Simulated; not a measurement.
# Ba4Zn4As6, r2SCAN: a self-consistent calculation at fixed positions

Program: an electronic-structure code (development build), plane waves with its own PAW datasets. The cell is a known structure type with other elements put in, at an estimated volume. It was generated, and needn't be a real material.

## Input

Lengths are in Å, energies in eV and positions fractional. Keys for the starting density, mixing and convergence are left out.

```yaml
crystal:
  lattice:
    - [0.0, 4.552036, 0.0]
    - [8.526929, -2.276018, 0.0]
    - [-0.959912, 2.276018, -10.13457]
  atoms:
    - { symbol: Ba, position: [0.26447, 0.86579, 0.33685] }
    - { symbol: Ba, position: [0.73553, 0.13421, 0.66315] }
    - { symbol: Ba, position: [0.39784, 0.74057, 0.94489] }
    - { symbol: Ba, position: [0.60216, 0.25943, 0.05511] }
    - { symbol: Zn, position: [0.04105, 0.77106, 0.68896] }
    - { symbol: Zn, position: [0.95895, 0.22894, 0.31104] }
    - { symbol: Zn, position: [0.40899, 0.47165, 0.65367] }
    - { symbol: Zn, position: [0.59101, 0.52835, 0.34633] }
    - { symbol: As, position: [0.08039, 0.03557, 0.87479] }
    - { symbol: As, position: [0.91961, 0.96443, 0.12521] }
    - { symbol: As, position: [0.15526, 0.5065, 0.19598] }
    - { symbol: As, position: [0.84474, 0.4935, 0.80402] }
    - { symbol: As, position: [0.38686, 0.23175, 0.45803] }
    - { symbol: As, position: [0.61314, 0.76825, 0.54197] }
kpoints:
  mp_grid: { grid: [4, 2, 2], shift: [0.5, 0.0, 0.5] }
magnetization:
  spin_polarized: false
scf:
  occupations: { method: cold, width: 0.0147 }
  lower_state_search: "off"
hamiltonian:
  pseudopotentials: { kind: paw }
  xc: r2scan
basis:
  ecutwfc: 500
```

## Result

- Free energy: -66360.4916 eV per cell, -4740.0351 eV per atom (its zero depends on the PAW datasets)
- Energy extrapolated to zero smearing: -66360.4916 eV per cell
- Valence electrons: 178
- k-points at the start of the run: 8
- Spin: not polarised

Electrons near each atom are the smooth valence density's integral over a sphere (radii in Å: Ba 1.40, Zn 1.40, As 1.40). The spheres may overlap, only waves up to 11 Å⁻¹ are summed, and the values aren't ionic charges.

| Atom | Electrons |
|---|---|
| Ba 1 | 7.40 |
| Ba 2 | 7.40 |
| Ba 3 | 7.35 |
| Ba 4 | 7.35 |
| Zn 5 | 11.01 |
| Zn 6 | 11.01 |
| Zn 7 | 10.96 |
| Zn 8 | 10.96 |
| As 9 | 14.00 |
| As 10 | 14.00 |
| As 11 | 14.03 |
| As 12 | 14.03 |
| As 13 | 14.05 |
| As 14 | 14.05 |

Long-wave Fourier components of the smooth valence density, as its integral over the cell times exp(-iG·r), in electrons:

| h k l | d, Å | Re | Im |
|---|---|---|---|
| 0 0 1 | 10.135 | -12.1 | 0.00 |
| 0 1 0 | 8.489 | -6.57 | 0.00 |
| 0 1 -1 | 6.832 | 25.9 | 0.00 |
| 0 1 1 | 6.225 | -2.25 | 0.00 |
| 0 0 2 | 5.067 | -16.1 | 0.00 |
| 0 1 -2 | 4.544 | 8.97 | 0.00 |
| 1 0 0 | 4.319 | 9.07 | 0.00 |
| 1 -1 1 | 4.319 | 9.07 | 0.00 |
| 1 0 1 | 4.275 | 23.1 | 0.00 |
| 1 -1 0 | 4.275 | 23.1 | 0.00 |
| 0 2 0 | 4.245 | 9.80 | 0.00 |
| 0 1 2 | 4.181 | 36.4 | 0.00 |
| 0 2 -1 | 4.053 | 29.9 | 0.00 |
| 0 2 1 | 3.790 | 35.0 | 0.00 |

This state isn't known to be the ground state.
